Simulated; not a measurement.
# Cu5O6Rb2, PBE +U: a self-consistent calculation at fixed positions

Program: an electronic-structure code (development build), plane waves with its own PAW datasets. The cell is a known structure type with other elements put in, at an estimated volume. It was generated, and needn't be a real material.

## Input

Lengths are in Å, energies in eV and positions fractional. Keys for the starting density, mixing and convergence are left out.

```yaml
crystal:
  lattice:
    - [5.86279771, 0.0, 0.0]
    - [-2.93139885, 5.07733258, 0.0]
    - [0.0, 0.0, 6.3352885]
  atoms:
    - { symbol: Cu, position: [0.5, 0.0, 0.0], spin: -1.0 }
    - { symbol: Cu, position: [0.0, 0.5, 0.0], spin: 1.0 }
    - { symbol: Cu, position: [0.5, 0.5, 0.0], spin: -1.0 }
    - { symbol: O, position: [0.378, 0.0, 0.686] }
    - { symbol: O, position: [0.0, 0.378, 0.686] }
    - { symbol: O, position: [0.622, 0.622, 0.686] }
    - { symbol: O, position: [0.0, 0.622, 0.314] }
    - { symbol: O, position: [0.622, 0.0, 0.314] }
    - { symbol: O, position: [0.378, 0.378, 0.314] }
    - { symbol: Cu, position: [0.0, 0.0, 0.2408], spin: -1.0 }
    - { symbol: Cu, position: [0.0, 0.0, 0.7592], spin: -1.0 }
    - { symbol: Rb, position: [0.6667, 0.3333, 0.5] }
    - { symbol: Rb, position: [0.3333, 0.6667, 0.5] }
kpoints:
  mp_grid: { grid: [4, 4, 3], shift: [0.0, 0.0, 0.0] }
magnetization:
  spin_polarized: true
scf:
  occupations: { method: fermi_dirac, width: 0.0536 }
hamiltonian:
  pseudopotentials: { kind: paw }
  xc: pbe
  hubbard:
    projectors: all-electron-ortho-atomic
    sites: [{ species: Cu, l: d, u: 4.07, j: 0.47 }]
basis:
  ecutwfc: 420
```

## Result

- Free energy: -43040.6721 eV per cell, -3310.8209 eV per atom (its zero depends on the PAW datasets)
- Energy extrapolated to zero smearing: -43040.6284 eV per cell
- Valence electrons: 149
- k-points at the start of the run: 26
- Spin: collinear
- Total spin moment of the cell: about -3.6 μB

Electrons near each atom are the smooth valence density's integral over a sphere (radii in Å: Cu 1.40, O 0.95, Rb 1.40). The spheres may overlap, only waves up to 11 Å⁻¹ are summed, and the values aren't ionic charges. The spin moments are the program's own, from other spheres that don't overlap.

| Atom | Electrons | Spin moment, μB |
|---|---|---|
| Cu 1 | 18.17 | -0.08 |
| Cu 2 | 18.17 | -0.08 |
| Cu 3 | 18.17 | -0.08 |
| O 4 | 5.49 | -0.44 |
| O 5 | 5.49 | -0.44 |
| O 6 | 5.49 | -0.44 |
| O 7 | 5.49 | -0.44 |
| O 8 | 5.49 | -0.44 |
| O 9 | 5.49 | -0.44 |
| Cu 10 | 18.06 | -0.08 |
| Cu 11 | 18.06 | -0.08 |
| Rb 12 | 8.05 | -0.23 |
| Rb 13 | 8.05 | -0.23 |

Long-wave Fourier components of the smooth valence density, as its integral over the cell times exp(-iG·r), in electrons:

| h k l | d, Å | Re | Im |
|---|---|---|---|
| 0 0 1 | 6.335 | 27.1 | 0.00 |
| 0 1 0 | 5.077 | 5.62 | 0.00 |
| 1 0 0 | 5.077 | 5.62 | 0.00 |
| 1 -1 0 | 5.077 | 5.61 | 0.00 |
| 0 1 1 | 3.962 | -6.84 | 0.00 |
| 0 1 -1 | 3.962 | -6.84 | 0.00 |
| 1 0 1 | 3.962 | -6.85 | 0.00 |
| 1 0 -1 | 3.962 | -6.84 | 0.00 |
| 1 -1 1 | 3.962 | -6.84 | 0.00 |
| 1 -1 -1 | 3.962 | -6.84 | 0.00 |
| 0 0 2 | 3.168 | 4.92 | 0.00 |
| 1 1 0 | 2.931 | 10.3 | 0.00 |
| 1 -2 0 | 2.931 | 10.3 | 0.00 |
| 2 -1 0 | 2.931 | 10.3 | 0.00 |

This state isn't known to be the ground state.
